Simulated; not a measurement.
# O6Cr2, r2SCAN with spin-orbit coupling: a self-consistent calculation at fixed positions

Program: an electronic-structure code (development build), plane waves with its own PAW datasets. The cell is strained, with displaced atoms. It was generated, and needn't be a real material.

## Input

Lengths are in Å, energies in eV and positions fractional. Keys for the starting density, mixing and convergence are left out.

```yaml
crystal:
  lattice:
    - [2.46224679, 4.37986383, 0.00755713]
    - [2.43549594, -4.36489248, -0.01648077]
    - [0.01070129, -0.01613295, -5.88301234]
  atoms:
    - { symbol: O, position: [0.14191987, 0.46477902, 0.7443788] }
    - { symbol: O, position: [0.46931504, 0.1511761, 0.25780307] }
    - { symbol: Cr, position: [0.89404658, 0.09072732, 0.74645092], spin: 3, spin_axis: [0.00182, -0.00274, -0.99999] }
    - { symbol: Cr, position: [0.09996383, 0.88806244, 0.24625992], spin: 3, spin_axis: [0.00182, -0.00274, -0.99999] }
    - { symbol: O, position: [0.88051198, 0.88611826, 0.0017343] }
    - { symbol: O, position: [0.89297229, 0.88956239, 0.49100131] }
    - { symbol: O, position: [0.65297224, 0.2151874, 0.75186441] }
    - { symbol: O, position: [0.19440395, 0.66106795, 0.24667239] }
kpoints:
  mp_grid: { grid: [4, 4, 3], shift: [0.5, 0.0, 0.0] }
magnetization:
  noncollinear: true
  spin_orbit: true
scf:
  occupations: { method: fermi_dirac }
hamiltonian:
  pseudopotentials: { kind: paw_fr }
  xc: r2scan
basis:
  ecutwfc: 500
```

## Result

- Free energy: -10168.8948 eV per cell, -1271.1119 eV per atom (its zero depends on the PAW datasets)
- Energy extrapolated to zero smearing: -10168.8938 eV per cell
- Valence electrons: 64
- k-points at the start of the run: 48
- Spin: spinor wavefunctions, with every site's spin moment under 0.01 μB

Electrons near each atom are the smooth valence density's integral over a sphere (radii in Å: O 0.95, Cr 1.40). The spheres may overlap, only waves up to 11 Å⁻¹ are summed, and the values aren't ionic charges.

| Atom | Electrons |
|---|---|
| O 1 | 5.61 |
| O 2 | 5.62 |
| Cr 3 | 15.86 |
| Cr 4 | 16.86 |
| O 5 | 5.71 |
| O 6 | 5.71 |
| O 7 | 5.60 |
| O 8 | 5.95 |

Long-wave Fourier components of the smooth valence density, as the integral over the cell of the density times exp(-iG·r), in electrons:

| h k l | d, Å | Re | Im |
|---|---|---|---|
| 0 0 1 | 5.883 | -0.27 | -0.36 |
| 1 -1 0 | 4.372 | 2.33 | -1.23 |
| 1 0 0 | 4.284 | 22.1 | 1.51 |
| 0 1 0 | 4.262 | 21.7 | 1.84 |
| 1 -1 -1 | 3.518 | 25.0 | -0.76 |
| 1 -1 1 | 3.500 | -24.9 | 0.58 |
| 1 0 1 | 3.464 | -17.4 | 3.05 |
| 1 0 -1 | 3.462 | 17.2 | -2.73 |
| 0 1 1 | 3.461 | 17.7 | -2.80 |
| 0 1 -1 | 3.442 | -17.8 | 4.01 |
| 0 0 2 | 2.942 | -26.5 | -0.36 |
| 2 -1 0 | 2.512 | 5.17 | 14.1 |
| 1 -2 0 | 2.498 | 6.28 | -12.3 |
| 1 1 0 | 2.449 | 16.1 | 19.4 |

This state isn't known to be the ground state.
